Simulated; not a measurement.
# Sn4Cu4Tb3, r2SCAN: a self-consistent calculation at fixed positions

Program: an electronic-structure code (development build), plane waves with its own PAW datasets. The cell is a known structure type with other elements put in, at an estimated volume. It was generated, and needn't be a real material.

## Input

Lengths are in Å, energies in eV and positions fractional. Keys for the starting density, mixing and convergence are left out.

```yaml
crystal:
  lattice:
    - [0.0, 0.0, 4.438429]
    - [0.0, -7.026525, 0.0]
    - [7.366866, 3.513263, -2.219215]
  atoms:
    - { symbol: Sn, position: [0.215, 0.715, 0.43] }
    - { symbol: Sn, position: [0.785, 0.285, 0.57] }
    - { symbol: Cu, position: [0.331, 0.147, 0.662] }
    - { symbol: Cu, position: [0.669, 0.853, 0.338] }
    - { symbol: Cu, position: [0.331, 0.515, 0.662] }
    - { symbol: Cu, position: [0.669, 0.485, 0.338] }
    - { symbol: Sn, position: [0.5, 0.838, 0.0] }
    - { symbol: Sn, position: [0.5, 0.162, 0.0] }
    - { symbol: Tb, position: [0.123, 0.123, 0.246] }
    - { symbol: Tb, position: [0.877, 0.877, 0.754] }
    - { symbol: Tb, position: [0.0, 0.5, 0.0] }
kpoints:
  mp_grid: { grid: [4, 3, 3], shift: [0.0, 0.0, 0.0] }
magnetization:
  spin_polarized: false
scf:
  occupations: { method: fermi_dirac }
  lower_state_search: standard
hamiltonian:
  pseudopotentials: { kind: paw }
  xc: r2scan
basis:
  ecutwfc: 500
```

## Result

- Free energy: -80537.1757 eV per cell, -7321.5614 eV per atom (its zero depends on the PAW datasets)
- Energy extrapolated to zero smearing: -80536.9709 eV per cell
- Valence electrons: 189
- k-points at the start of the run: 19 (the crystal's symmetry wasn't imposed)
- Spin: not polarised

Electrons near each atom are the smooth valence density's integral over a sphere (radii in Å: Sn 1.40, Cu 1.40, Tb 1.40). The spheres may overlap, only waves up to 11 Å⁻¹ are summed, and the values aren't ionic charges.

| Atom | Electrons |
|---|---|
| Sn 1 | 12.43 |
| Sn 2 | 12.43 |
| Cu 3 | 18.55 |
| Cu 4 | 18.54 |
| Cu 5 | 18.54 |
| Cu 6 | 18.55 |
| Sn 7 | 12.82 |
| Sn 8 | 12.82 |
| Tb 9 | 16.84 |
| Tb 10 | 16.84 |
| Tb 11 | 16.73 |

Long-wave Fourier components of the smooth valence density, as its integral over the cell times exp(-iG·r), in electrons:

| h k l | d, Å | Re | Im |
|---|---|---|---|
| 0 0 1 | 7.367 | -17.6 | 0.00 |
| 0 1 -1 | 6.342 | 0.72 | 0.00 |
| 0 1 0 | 6.342 | 0.72 | 0.00 |
| 1 0 -1 | 4.250 | -13.6 | 0.00 |
| 1 0 0 | 4.250 | -13.6 | 0.00 |
| 0 1 -2 | 4.025 | 16.4 | 0.00 |
| 0 1 1 | 4.025 | 16.4 | 0.00 |
| 1 -1 0 | 3.752 | 9.46 | -0.01 |
| 1 1 -1 | 3.752 | 9.46 | 0.01 |
| 0 0 2 | 3.683 | -10.3 | 0.00 |
| 0 2 -1 | 3.513 | 6.81 | 0.00 |
| 1 1 -2 | 3.344 | -18.0 | 0.00 |
| 1 -1 -1 | 3.344 | -18.0 | 0.00 |
| 1 -1 1 | 3.344 | -18.0 | 0.00 |

This state isn't known to be the ground state.
